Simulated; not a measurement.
# PbCsBr3, PBE: a self-consistent calculation at fixed positions

Program: an electronic-structure code (development build), plane waves with its own PAW datasets. The cell is disordered. It was generated, and needn't be a real material.

## Input

Lengths are in Å, energies in eV and positions fractional. Keys for the starting density, mixing and convergence are left out.

```yaml
crystal:
  lattice:
    - [5.940423, -0.945534, 0.00511]
    - [0.053198, 5.68068, 0.632524]
    - [0.672909, -0.648676, 5.335758]
  atoms:
    - { symbol: Pb, position: [0.075891, 0.804941, 0.93071] }
    - { symbol: Cs, position: [0.628077, 0.808372, 0.497162] }
    - { symbol: Br, position: [0.382966, 0.262081, 0.000792] }
    - { symbol: Br, position: [0.854263, 0.246568, 0.001744] }
    - { symbol: Br, position: [0.092952, 0.456228, 0.385963] }
kpoints:
  mp_grid: { grid: [3, 3, 4], shift: [0.0, 0.5, 0.5] }
magnetization:
  spin_polarized: false
scf:
  occupations: { method: fermi_dirac }
  lower_state_search: "off"
hamiltonian:
  pseudopotentials: { kind: paw }
  xc: pbe
basis:
  ecutwfc: 420
```

## Result

- Free energy: -25929.1560 eV per cell, -5185.8312 eV per atom (its zero depends on the PAW datasets)
- Energy extrapolated to zero smearing: -25929.1067 eV per cell
- Valence electrons: 44
- k-points at the start of the run: 18
- Spin: not polarised

Electrons near each atom are the smooth valence density's integral over a sphere (radii in Å: Pb 1.40, Cs 1.40, Br 1.40). The spheres may overlap, only waves up to 11 Å⁻¹ are summed, and the values aren't ionic charges.

| Atom | Electrons |
|---|---|
| Pb 1 | 11.81 |
| Cs 2 | 6.68 |
| Br 3 | 6.04 |
| Br 4 | 6.06 |
| Br 5 | 6.06 |

Long-wave Fourier components of the smooth valence density, as its integral over the cell times exp(-iG·r), in electrons:

| h k l | d, Å | Re | Im |
|---|---|---|---|
| 1 0 0 | 5.889 | 9.66 | -3.05 |
| 0 1 0 | 5.654 | 0.39 | 3.87 |
| 0 0 1 | 5.361 | 10.5 | 0.99 |
| 1 -1 0 | 4.416 | -2.57 | -1.96 |
| 1 0 1 | 4.280 | 8.24 | -4.00 |
| 0 1 1 | 3.914 | -0.15 | 0.08 |
| 0 1 -1 | 3.867 | 8.48 | -7.66 |
| 1 1 0 | 3.808 | -0.51 | 6.70 |
| 1 0 -1 | 3.710 | 6.69 | -5.84 |
| 1 -1 1 | 3.584 | 4.55 | -12.8 |
| 1 1 1 | 3.263 | 9.93 | 10.8 |
| 1 -1 -1 | 3.257 | -5.95 | -13.4 |
| 1 1 -1 | 2.967 | 11.7 | 1.54 |
| 2 0 0 | 2.945 | 4.70 | -5.78 |

This state isn't known to be the ground state.
